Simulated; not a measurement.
# Cu2Al2S4, RPBE: a self-consistent calculation at fixed positions

Program: an electronic-structure code (development build), plane waves with its own PAW datasets. The cell is disordered. It was generated, and needn't be a real material.

## Input

Lengths are in Å, energies in eV and positions fractional. Keys for the starting density, mixing and convergence are left out.

```yaml
crystal:
  lattice:
    - [5.214924, -0.435297, -0.177424]
    - [-0.305546, 5.374036, -0.385196]
    - [0.229834, 0.830279, 5.420036]
  atoms:
    - { symbol: Cu, position: [0.81654, 0.844124, 0.609088] }
    - { symbol: Cu, position: [0.296683, 0.669483, 0.798332] }
    - { symbol: Al, position: [0.894193, 0.74778, 0.117906] }
    - { symbol: Al, position: [0.449645, 0.421037, 0.24709] }
    - { symbol: S, position: [0.356526, 0.882287, 0.328] }
    - { symbol: S, position: [0.952679, 0.391981, 0.486988] }
    - { symbol: S, position: [0.132483, 0.165143, 0.877877] }
    - { symbol: S, position: [0.602149, 0.099172, 0.950928] }
kpoints:
  mp_grid: { grid: [4, 4, 4], shift: [0.0, 0.5, 0.0] }
magnetization:
  spin_polarized: false
scf:
  occupations: { method: fermi_dirac }
  lower_state_search: "off"
hamiltonian:
  pseudopotentials: { kind: paw }
  xc: rpbe
basis:
  ecutwfc: 420
```

## Result

- Free energy: -17960.8362 eV per cell, -2245.1045 eV per atom (its zero depends on the PAW datasets)
- Energy extrapolated to zero smearing: -17960.7564 eV per cell
- Valence electrons: 68
- k-points at the start of the run: 32
- Spin: not polarised

Electrons near each atom are the smooth valence density's integral over a sphere (radii in Å: Cu 1.40, Al 1.40, S 1.32). The spheres may overlap, only waves up to 11 Å⁻¹ are summed, and the values aren't ionic charges.

| Atom | Electrons |
|---|---|
| Cu 1 | 18.10 |
| Cu 2 | 18.12 |
| Al 3 | 1.80 |
| Al 4 | 1.70 |
| S 5 | 5.15 |
| S 6 | 5.09 |
| S 7 | 5.12 |
| S 8 | 5.14 |

Long-wave Fourier components of the smooth valence density, as the integral over the cell of the density times exp(-iG·r), in electrons:

| h k l | d, Å | Re | Im |
|---|---|---|---|
| 0 0 1 | 5.471 | -5.95 | 24.7 |
| 0 1 0 | 5.330 | 5.60 | 23.9 |
| 1 0 0 | 5.187 | 2.73 | -3.06 |
| 1 -1 0 | 4.001 | -0.99 | 14.9 |
| 0 1 1 | 3.976 | -20.4 | -9.35 |
| 1 0 1 | 3.776 | -4.93 | -12.4 |
| 1 0 -1 | 3.752 | -13.4 | -17.4 |
| 0 1 -1 | 3.677 | 12.9 | -7.39 |
| 1 1 0 | 3.486 | 3.44 | 11.4 |
| 1 -1 -1 | 3.315 | 2.28 | -1.97 |
| 1 -1 1 | 3.150 | -23.6 | 2.97 |
| 1 1 1 | 3.017 | -1.55 | 3.28 |
| 1 1 -1 | 2.869 | 21.6 | -12.2 |
| 0 0 2 | 2.736 | -6.15 | -0.46 |

This state isn't known to be the ground state.
